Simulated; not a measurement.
# Pd4Pb2La4, PBE: a self-consistent calculation at fixed positions

Program: an electronic-structure code (development build), plane waves with its own PAW datasets. The cell is disordered. It was generated, and needn't be a real material.

## Input

Lengths are in Å, energies in eV and positions fractional. Keys for the starting density, mixing and convergence are left out.

```yaml
crystal:
  lattice:
    - [6.932452, -0.602234, 0.097769]
    - [-0.314908, 5.888557, 0.585137]
    - [-1.621292, -0.438551, 6.622228]
  atoms:
    - { symbol: Pd, position: [0.416111, 0.129504, 0.164281] }
    - { symbol: Pd, position: [0.685282, 0.197775, 0.498875] }
    - { symbol: Pd, position: [0.886111, 0.520257, 0.313798] }
    - { symbol: Pd, position: [0.552704, 0.763565, 0.538832] }
    - { symbol: Pb, position: [0.951122, 0.897906, 0.538565] }
    - { symbol: Pb, position: [0.386642, 0.927808, 0.813038] }
    - { symbol: La, position: [0.807514, 0.502139, 0.85866] }
    - { symbol: La, position: [0.279379, 0.599263, 0.150506] }
    - { symbol: La, position: [0.965597, 0.015896, 0.094815] }
    - { symbol: La, position: [0.200969, 0.367396, 0.662038] }
kpoints:
  mp_grid: { grid: [3, 3, 3], shift: [0.5, 0.5, 0.0] }
magnetization:
  spin_polarized: false
scf:
  occupations: { method: fermi_dirac }
  lower_state_search: "off"
hamiltonian:
  pseudopotentials: { kind: paw }
  xc: pbe
basis:
  ecutwfc: 420
```

## Result

- Free energy: -76706.9657 eV per cell, -7670.6966 eV per atom (its zero depends on the PAW datasets)
- Energy extrapolated to zero smearing: -76706.8148 eV per cell
- Valence electrons: 144
- k-points at the start of the run: 14
- Spin: not polarised

Electrons near each atom are the smooth valence density's integral over a sphere (radii in Å: Pd 1.40, Pb 1.40, La 1.40). The spheres may overlap, only waves up to 11 Å⁻¹ are summed, and the values aren't ionic charges.

| Atom | Electrons |
|---|---|
| Pd 1 | 17.24 |
| Pd 2 | 17.27 |
| Pd 3 | 17.27 |
| Pd 4 | 17.29 |
| Pb 5 | 12.24 |
| Pb 6 | 12.20 |
| La 7 | 8.30 |
| La 8 | 8.29 |
| La 9 | 8.26 |
| La 10 | 8.26 |

Long-wave Fourier components of the smooth valence density, as its integral over the cell times exp(-iG·r), in electrons:

| h k l | d, Å | Re | Im |
|---|---|---|---|
| 1 0 0 | 6.734 | -8.78 | 11.8 |
| 0 0 1 | 6.668 | -24.3 | -9.08 |
| 0 1 0 | 5.869 | 9.29 | 1.27 |
| 1 0 -1 | 5.342 | -1.77 | -21.1 |
| 1 -1 0 | 4.743 | -20.2 | -10.7 |
| 0 1 1 | 4.439 | -8.94 | 0.91 |
| 0 1 -1 | 4.373 | 10.7 | -13.6 |
| 1 0 1 | 4.302 | 4.02 | -32.9 |
| 1 -1 -1 | 4.201 | 16.9 | -20.5 |
| 1 1 0 | 4.162 | -16.2 | -6.76 |
| 1 1 -1 | 3.740 | -16.4 | -10.3 |
| 1 -1 1 | 3.599 | -15.1 | -8.01 |
| 2 0 0 | 3.367 | 9.93 | 23.8 |
| 1 1 1 | 3.353 | 4.00 | 2.90 |

This state isn't known to be the ground state.
